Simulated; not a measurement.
# Cr4Te4, PBE: a self-consistent calculation at fixed positions

Program: an electronic-structure code (development build), plane waves with its own PAW datasets. The cell is a slab in vacuum. It was generated, and needn't be a real material.

## Input

Lengths are in Å, energies in eV and positions fractional. Keys for the starting density, mixing and convergence are left out.

```yaml
crystal:
  lattice:
    - [6.31865, 0.0, 0.0]
    - [0.026148, 6.935016, 0.0]
    - [0.0, 0.0, 13.547389]
  atoms:
    - { symbol: Cr, position: [0.188497, 0.04471, 0.022333] }
    - { symbol: Cr, position: [0.804242, 0.175686, 0.150998] }
    - { symbol: Cr, position: [0.71323, 0.524839, 0.023419] }
    - { symbol: Cr, position: [0.286023, 0.668002, 0.147657] }
    - { symbol: Te, position: [0.564938, 0.496502, 0.191258] }
    - { symbol: Te, position: [0.4265, 0.02591, 0.199783] }
    - { symbol: Te, position: [0.081942, 0.38077, 0.081307] }
    - { symbol: Te, position: [0.94185, 0.853414, 0.099665] }
kpoints:
  mp_grid: { grid: [3, 3, 1], shift: [0.0, 0.5, 0.0] }
magnetization:
  spin_polarized: false
scf:
  occupations: { method: fermi_dirac }
  lower_state_search: "off"
hamiltonian:
  pseudopotentials: { kind: paw }
  xc: pbe
basis:
  ecutwfc: 420
```

## Result

- Free energy: -41419.2553 eV per cell, -5177.4069 eV per atom (its zero depends on the PAW datasets)
- Energy extrapolated to zero smearing: -41418.8666 eV per cell
- Valence electrons: 120
- k-points at the start of the run: 5
- Spin: not polarised

Electrons near each atom are the smooth valence density's integral over a sphere (radii in Å: Cr 1.40, Te 1.40). The spheres may overlap, only waves up to 11 Å⁻¹ are summed, and the values aren't ionic charges.

| Atom | Electrons |
|---|---|
| Cr 1 | 13.30 |
| Cr 2 | 13.34 |
| Cr 3 | 13.08 |
| Cr 4 | 13.63 |
| Te 5 | 14.40 |
| Te 6 | 14.09 |
| Te 7 | 14.34 |
| Te 8 | 14.38 |

Long-wave Fourier components of the smooth valence density, as its integral over the cell times exp(-iG·r), in electrons:

| h k l | d, Å | Re | Im |
|---|---|---|---|
| 0 0 1 | 13.547 | 79.7 | -71.9 |
| 0 1 0 | 6.935 | -2.86 | -2.81 |
| 0 0 2 | 6.774 | 6.77 | -75.2 |
| 1 0 0 | 6.319 | 3.12 | -2.44 |
| 0 1 1 | 6.173 | -4.66 | -1.16 |
| 0 1 -1 | 6.173 | -2.43 | -2.00 |
| 1 0 1 | 5.726 | 13.6 | 6.93 |
| 1 0 -1 | 5.726 | 16.0 | -10.3 |
| 0 1 2 | 4.846 | -3.17 | 2.18 |
| 0 1 -2 | 4.846 | -3.84 | -2.94 |
| 1 1 0 | 4.679 | 15.8 | -17.5 |
| 1 -1 0 | 4.662 | 2.90 | -10.6 |
| 1 0 2 | 4.620 | 26.9 | -8.31 |
| 1 0 -2 | 4.620 | 29.1 | 6.75 |

This state isn't known to be the ground state.
